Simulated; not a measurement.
# Dy2Au2Ge2, PBE: a self-consistent calculation at fixed positions

Program: an electronic-structure code (development build), plane waves with its own PAW datasets. The cell is a known structure type with other elements put in, then strained and with its atoms displaced. It was generated, and needn't be a real material.

## Input

Lengths are in Å, energies in eV and positions fractional. Keys for the starting density, mixing and convergence are left out.

```yaml
crystal:
  lattice:
    - [4.632919, -0.15033, 0.132811]
    - [-2.446649, 4.031076, -0.131726]
    - [0.218262, -0.123954, 7.167418]
  atoms:
    - { symbol: Dy, position: [0.041893, 0.035136, 0.951436] }
    - { symbol: Dy, position: [0.012007, 0.986872, 0.456475] }
    - { symbol: Au, position: [0.383012, 0.70157, 0.228053] }
    - { symbol: Au, position: [0.625481, 0.313868, 0.725195] }
    - { symbol: Ge, position: [0.301329, 0.684719, 0.681199] }
    - { symbol: Ge, position: [0.668847, 0.328606, 0.181844] }
kpoints:
  mp_grid: { grid: [5, 5, 3], shift: [0.5, 0.0, 0.0] }
magnetization:
  spin_polarized: false
scf:
  occupations: { method: fermi_dirac }
  lower_state_search: "off"
hamiltonian:
  pseudopotentials: { kind: paw }
  xc: pbe
basis:
  ecutwfc: 420
```

## Result

- Free energy: -56096.4455 eV per cell, -9349.4076 eV per atom (its zero depends on the PAW datasets)
- Energy extrapolated to zero smearing: -56095.6594 eV per cell
- Valence electrons: 106
- k-points at the start of the run: 38
- Spin: not polarised

Electrons near each atom are the smooth valence density's integral over a sphere (radii in Å: Dy 1.40, Au 1.40, Ge 1.40). The spheres may overlap, only waves up to 11 Å⁻¹ are summed, and the values aren't ionic charges.

| Atom | Electrons |
|---|---|
| Dy 1 | 17.91 |
| Dy 2 | 17.90 |
| Au 3 | 17.93 |
| Au 4 | 17.98 |
| Ge 5 | 12.99 |
| Ge 6 | 12.96 |

Long-wave Fourier components of the smooth valence density, as its integral over the cell times exp(-iG·r), in electrons:

| h k l | d, Å | Re | Im |
|---|---|---|---|
| 0 0 1 | 7.156 | -0.52 | 0.47 |
| 1 -1 0 | 4.103 | 4.20 | -5.28 |
| 0 1 0 | 3.948 | 9.89 | -1.15 |
| 1 0 0 | 3.881 | -0.29 | -5.29 |
| 1 -1 1 | 3.667 | 10.6 | -2.48 |
| 0 0 2 | 3.578 | -15.7 | -8.32 |
| 0 1 -1 | 3.503 | -9.07 | -8.20 |
| 1 -1 -1 | 3.461 | -8.09 | -0.59 |
| 1 0 1 | 3.460 | -0.94 | 5.28 |
| 0 1 1 | 3.412 | 7.92 | -8.31 |
| 1 0 -1 | 3.365 | -1.50 | 0.47 |
| 1 -1 2 | 2.791 | 35.7 | 23.7 |
| 0 1 -2 | 2.693 | 30.3 | -22.6 |
| 1 0 2 | 2.675 | 40.2 | 19.2 |

This state isn't known to be the ground state.
